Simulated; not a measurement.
# Li2Ge4P4, a composed functional: a self-consistent calculation at fixed positions

Program: an electronic-structure code (development build), plane waves with its own PAW datasets. The cell is a known structure type with other elements put in, at an estimated volume. It was generated, and needn't be a real material.

## Input

Lengths are in Å, energies in eV and positions fractional. Keys for the starting density, mixing and convergence are left out.

```yaml
crystal:
  lattice:
    - [1.841519, 3.189604, 0.0]
    - [-1.841519, 3.189604, 0.0]
    - [0.0, 0.0, 16.022049]
  atoms:
    - { symbol: Li, position: [0.0, 0.0, 0.5] }
    - { symbol: Li, position: [0.0, 0.0, 0.0] }
    - { symbol: Ge, position: [0.6667, 0.6666, 0.32753] }
    - { symbol: Ge, position: [0.3334, 0.3333, 0.82753] }
    - { symbol: Ge, position: [0.6667, 0.6666, 0.17247] }
    - { symbol: Ge, position: [0.3333, 0.3333, 0.67247] }
    - { symbol: P, position: [0.3333, 0.3334, 0.39116] }
    - { symbol: P, position: [0.6666, 0.6667, 0.89116] }
    - { symbol: P, position: [0.3333, 0.3334, 0.10884] }
    - { symbol: P, position: [0.6667, 0.6667, 0.60884] }
kpoints:
  mp_grid: { grid: [6, 6, 2], shift: [0.0, 0.0, 0.5] }
magnetization:
  spin_polarized: false
scf:
  occupations: { method: gaussian, width: 0.2227 }
  lower_state_search: "off"
hamiltonian:
  pseudopotentials: { kind: paw }
  xc: { exchange: { rpw86: 0.6, pbe: 0.4 }, correlation: lyp }
basis:
  ecutwfc: 420
```

## Result

- Free energy: -20725.4128 eV per cell, -2072.5413 eV per atom (its zero depends on the PAW datasets)
- Energy extrapolated to zero smearing: -20725.3587 eV per cell
- Valence electrons: 82
- k-points at the start of the run: 21
- Spin: not polarised

Electrons near each atom are the smooth valence density's integral over a sphere (radii in Å: Li 1.40, Ge 1.40, P 1.39). The spheres may overlap, only waves up to 11 Å⁻¹ are summed, and the values aren't ionic charges.

| Atom | Electrons |
|---|---|
| Li 1 | 2.57 |
| Li 2 | 2.57 |
| Ge 3 | 13.20 |
| Ge 4 | 13.20 |
| Ge 5 | 13.20 |
| Ge 6 | 13.20 |
| P 7 | 4.66 |
| P 8 | 4.66 |
| P 9 | 4.66 |
| P 10 | 4.66 |

Long-wave Fourier components of the smooth valence density, as its integral over the cell times exp(-iG·r), in electrons:

| h k l | d, Å | Re | Im |
|---|---|---|---|
| 0 0 2 | 8.011 | -20.5 | 0.00 |
| 0 0 4 | 4.005 | -22.5 | 0.00 |
| 0 1 0 | 3.190 | -20.6 | 0.00 |
| 1 1 0 | 3.190 | -20.6 | 0.00 |
| 1 0 0 | 3.190 | -20.6 | 0.00 |
| 0 1 1 | 3.128 | 25.9 | 0.01 |
| 0 1 -1 | 3.128 | -25.9 | -0.01 |
| 1 1 1 | 3.128 | -25.9 | 0.00 |
| 1 1 -1 | 3.128 | 25.9 | 0.01 |
| 1 0 1 | 3.128 | 25.9 | 0.00 |
| 1 0 -1 | 3.128 | -25.9 | 0.01 |
| 0 1 2 | 2.963 | 13.8 | 0.00 |
| 0 1 -2 | 2.963 | 13.8 | 0.00 |
| 1 1 2 | 2.963 | 13.8 | 0.01 |

This state isn't known to be the ground state.
